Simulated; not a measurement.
# Cu2CSnSe4, revPBE0: a self-consistent calculation at fixed positions

Program: an electronic-structure code (development build), plane waves with its own PAW datasets. The cell is a known structure type with other elements put in, then strained and with its atoms displaced. It was generated, and needn't be a real material.

## Input

Lengths are in Å, energies in eV and positions fractional. Keys for the starting density, mixing and convergence are left out.

```yaml
crystal:
  lattice:
    - [0.006536, 5.624174, 0.000706]
    - [5.594298, 0.006536, 0.02622]
    - [2.774243, 2.81465, -5.603745]
  atoms:
    - { symbol: Cu, position: [0.996404, 0.997717, 0.99808] }
    - { symbol: Cu, position: [0.751704, 0.25214, 0.499028] }
    - { symbol: C, position: [0.262515, 0.753209, 0.491654] }
    - { symbol: Sn, position: [0.487403, 0.505325, 0.997494] }
    - { symbol: Se, position: [0.36342, 0.883006, 0.74293] }
    - { symbol: Se, position: [0.115804, 0.112648, 0.256264] }
    - { symbol: Se, position: [0.879443, 0.376541, 0.743834] }
    - { symbol: Se, position: [0.629396, 0.625633, 0.251519] }
kpoints:
  mp_grid: { grid: [2, 2, 2], shift: [0, 0, 0] }
magnetization:
  spin_polarized: false
scf:
  occupations: { method: gaussian, width: 0.0716 }
hamiltonian:
  pseudopotentials: { kind: paw }
  xc: revpbe0
basis:
  ecutwfc: 420
```

## Result

The hybrid ran on the mesh above. Its free energy and density were then corrected to a 4×4×3 mesh, by adding the change that a revPBE run showed between the two meshes.

- Free energy: -41429.6602 eV per cell, -5178.7075 eV per atom (its zero depends on the PAW datasets)
- Valence electrons: 120
- k-points at the start of the run: 8
- Spin: not polarised

Electrons near each atom are the smooth valence density's integral over a sphere (radii in Å: Cu 1.40, C 1.06, Sn 1.40, Se 1.40). The spheres may overlap, only waves up to 11 Å⁻¹ are summed, and the values aren't ionic charges.

| Atom | Electrons |
|---|---|
| Cu 1 | 18.64 |
| Cu 2 | 18.62 |
| C 3 | 3.11 |
| Sn 4 | 12.38 |
| Se 5 | 15.11 |
| Se 6 | 15.08 |
| Se 7 | 15.06 |
| Se 8 | 15.09 |

Long-wave Fourier components of the smooth valence density, as its integral over the cell times exp(-iG·r), in electrons:

| h k l | d, Å | Re | Im |
|---|---|---|---|
| 0 0 1 | 5.617 | 6.36 | 0.11 |
| 1 0 0 | 5.030 | 7.89 | 13.4 |
| 1 0 1 | 5.029 | 7.61 | -13.8 |
| 0 1 0 | 5.026 | 7.06 | -12.9 |
| 0 1 1 | 4.989 | 7.16 | 14.4 |
| 1 1 1 | 3.971 | 7.00 | 1.98 |
| 1 -1 0 | 3.962 | 7.01 | -0.52 |
| 1 1 0 | 3.253 | 42.2 | -45.2 |
| 1 -1 1 | 3.247 | 42.2 | -44.0 |
| 1 1 2 | 3.232 | 39.3 | 46.9 |
| 1 -1 -1 | 3.228 | 40.7 | 45.9 |
| 0 1 -1 | 3.125 | 5.47 | 13.6 |
| 1 0 -1 | 3.117 | 4.96 | -12.9 |
| 1 0 2 | 3.117 | 5.52 | 13.0 |

This state isn't known to be the ground state.
